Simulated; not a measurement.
# S5AsSc, a composed functional: a self-consistent calculation at fixed positions

Program: an electronic-structure code (development build), plane waves with its own PAW datasets. The cell is a known structure type with other elements put in, then strained and with its atoms displaced. It was generated, and needn't be a real material.

## Input

Lengths are in Å, energies in eV and positions fractional. Keys for the starting density, mixing and convergence are left out.

```yaml
crystal:
  lattice:
    - [4.514184, 0.003256, -0.069491]
    - [0.003256, 4.284784, 0.039886]
    - [-0.125375, 0.071962, 7.868526]
  atoms:
    - { symbol: S, position: [0.9821, 0.48183, 0.285103] }
    - { symbol: S, position: [0.53494, 0.972587, 0.267781] }
    - { symbol: S, position: [0.022036, 0.549202, 0.725982] }
    - { symbol: S, position: [0.489972, 0.051773, 0.695203] }
    - { symbol: S, position: [0.994523, 0.020663, 0.990347] }
    - { symbol: As, position: [0.012517, 0.983225, 0.524505] }
    - { symbol: Sc, position: [0.504046, 0.51327, 0.987858] }
kpoints:
  mp_grid: { grid: [3, 3, 1], shift: [0, 0, 0] }
magnetization:
  spin_polarized: false
scf:
  occupations: { method: fermi_dirac, width: 0.0581 }
hamiltonian:
  pseudopotentials: { kind: paw }
  xc: { exchange: pbe, correlation: pbe, exx: { coeff: 0.419 } }
total_charge: 1
basis:
  ecutwfc: 420
```

## Result

The hybrid ran on the mesh above. Its free energy and density were then corrected to a 4×4×3 mesh, by adding the change that a PBE run showed between the two meshes.

- Free energy: -11513.5281 eV per cell, -1644.7897 eV per atom (its zero depends on the PAW datasets)
- Valence electrons: 55
- k-points at the start of the run: 5
- Spin: not polarised

Electrons near each atom are the smooth valence density's integral over a sphere (radii in Å: S 1.32, As 1.40, Sc 1.40). The spheres may overlap, only waves up to 11 Å⁻¹ are summed, and the values aren't ionic charges.

| Atom | Electrons |
|---|---|
| S 1 | 4.83 |
| S 2 | 4.86 |
| S 3 | 5.03 |
| S 4 | 4.98 |
| S 5 | 4.93 |
| As 6 | 13.50 |
| Sc 7 | 8.81 |

Long-wave Fourier components of the smooth valence density, as its integral over the cell times exp(-iG·r), in electrons:

| h k l | d, Å | Re | Im |
|---|---|---|---|
| 0 0 1 | 7.865 | -3.07 | 2.99 |
| 1 0 0 | 4.513 | 8.14 | -0.06 |
| 0 1 0 | 4.284 | 7.92 | 1.56 |
| 1 0 -1 | 3.968 | -16.6 | -0.38 |
| 0 0 2 | 3.932 | 8.69 | -2.95 |
| 1 0 1 | 3.862 | -12.5 | 2.66 |
| 0 1 1 | 3.792 | -14.8 | 0.39 |
| 0 1 -1 | 3.733 | -14.7 | -1.86 |
| 1 1 0 | 3.110 | 8.62 | 0.73 |
| 1 -1 0 | 3.104 | 8.40 | -1.51 |
| 1 0 -2 | 3.012 | 6.44 | 1.39 |
| 0 1 2 | 2.924 | 6.31 | -3.98 |
| 1 -1 -1 | 2.922 | -1.73 | 0.64 |
| 1 0 2 | 2.920 | 4.90 | -2.97 |

This state isn't known to be the ground state.
